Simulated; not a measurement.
# HfLi2F6, r2SCAN: a self-consistent calculation at fixed positions

Program: an electronic-structure code (development build), plane waves with its own PAW datasets. The cell is strained, with displaced atoms. It was generated, and needn't be a real material.

## Input

Lengths are in Å, energies in eV and positions fractional. Keys for the starting density, mixing and convergence are left out.

```yaml
crystal:
  lattice:
    - [2.471578, 4.342046, 0.083533]
    - [-2.463352, 4.337297, 0.049281]
    - [0.03198, 0.071596, 4.785793]
  atoms:
    - { symbol: Hf, position: [0.994555, 0.018984, 0.032688] }
    - { symbol: Li, position: [0.312882, 0.350192, 0.460839] }
    - { symbol: Li, position: [0.647721, 0.655695, 0.548354] }
    - { symbol: F, position: [0.031186, 0.308553, 0.322475] }
    - { symbol: F, position: [0.72345, 0.986468, 0.304221] }
    - { symbol: F, position: [0.318465, 0.661972, 0.2581] }
    - { symbol: F, position: [0.708689, 0.298005, 0.772129] }
    - { symbol: F, position: [0.318993, 0.014227, 0.759769] }
    - { symbol: F, position: [0.007052, 0.655761, 0.764102] }
kpoints:
  mp_grid: { grid: [4, 4, 4], shift: [0.5, 0.5, 0.5] }
magnetization:
  spin_polarized: false
scf:
  occupations: { method: fermi_dirac }
  lower_state_search: "off"
hamiltonian:
  pseudopotentials: { kind: paw }
  xc: r2scan
basis:
  ecutwfc: 500
```

## Result

- Free energy: -21016.8406 eV per cell, -2335.2045 eV per atom (its zero depends on the PAW datasets)
- Energy extrapolated to zero smearing: -21016.8406 eV per cell
- Valence electrons: 74
- k-points at the start of the run: 32
- Spin: not polarised

Electrons near each atom are the smooth valence density's integral over a sphere (radii in Å: Hf 1.40, Li 1.40, F 0.96). The spheres may overlap, only waves up to 11 Å⁻¹ are summed, and the values aren't ionic charges.

| Atom | Electrons |
|---|---|
| Hf 1 | 24.47 |
| Li 2 | 4.25 |
| Li 3 | 3.22 |
| F 4 | 6.79 |
| F 5 | 6.82 |
| F 6 | 6.80 |
| F 7 | 6.83 |
| F 8 | 6.78 |
| F 9 | 6.74 |

Long-wave Fourier components of the smooth valence density, as its integral over the cell times exp(-iG·r), in electrons:

| h k l | d, Å | Re | Im |
|---|---|---|---|
| 0 0 1 | 4.784 | 13.0 | -3.22 |
| 1 1 0 | 4.338 | 19.8 | -0.70 |
| 1 0 0 | 4.292 | 23.0 | -0.30 |
| 0 1 0 | 4.286 | 19.5 | -3.68 |
| 1 1 1 | 3.263 | 23.7 | -6.44 |
| 1 0 1 | 3.238 | 15.8 | -3.59 |
| 0 1 1 | 3.197 | 18.9 | -3.88 |
| 0 1 -1 | 3.187 | 18.1 | 2.82 |
| 1 1 -1 | 3.166 | 18.3 | 4.32 |
| 1 0 -1 | 3.153 | 19.0 | 3.87 |
| 2 1 0 | 2.497 | 2.83 | 2.88 |
| 1 2 0 | 2.493 | 4.07 | -3.51 |
| 1 -1 0 | 2.467 | 5.59 | 5.45 |
| 0 0 2 | 2.392 | -9.19 | 4.02 |

This state isn't known to be the ground state.
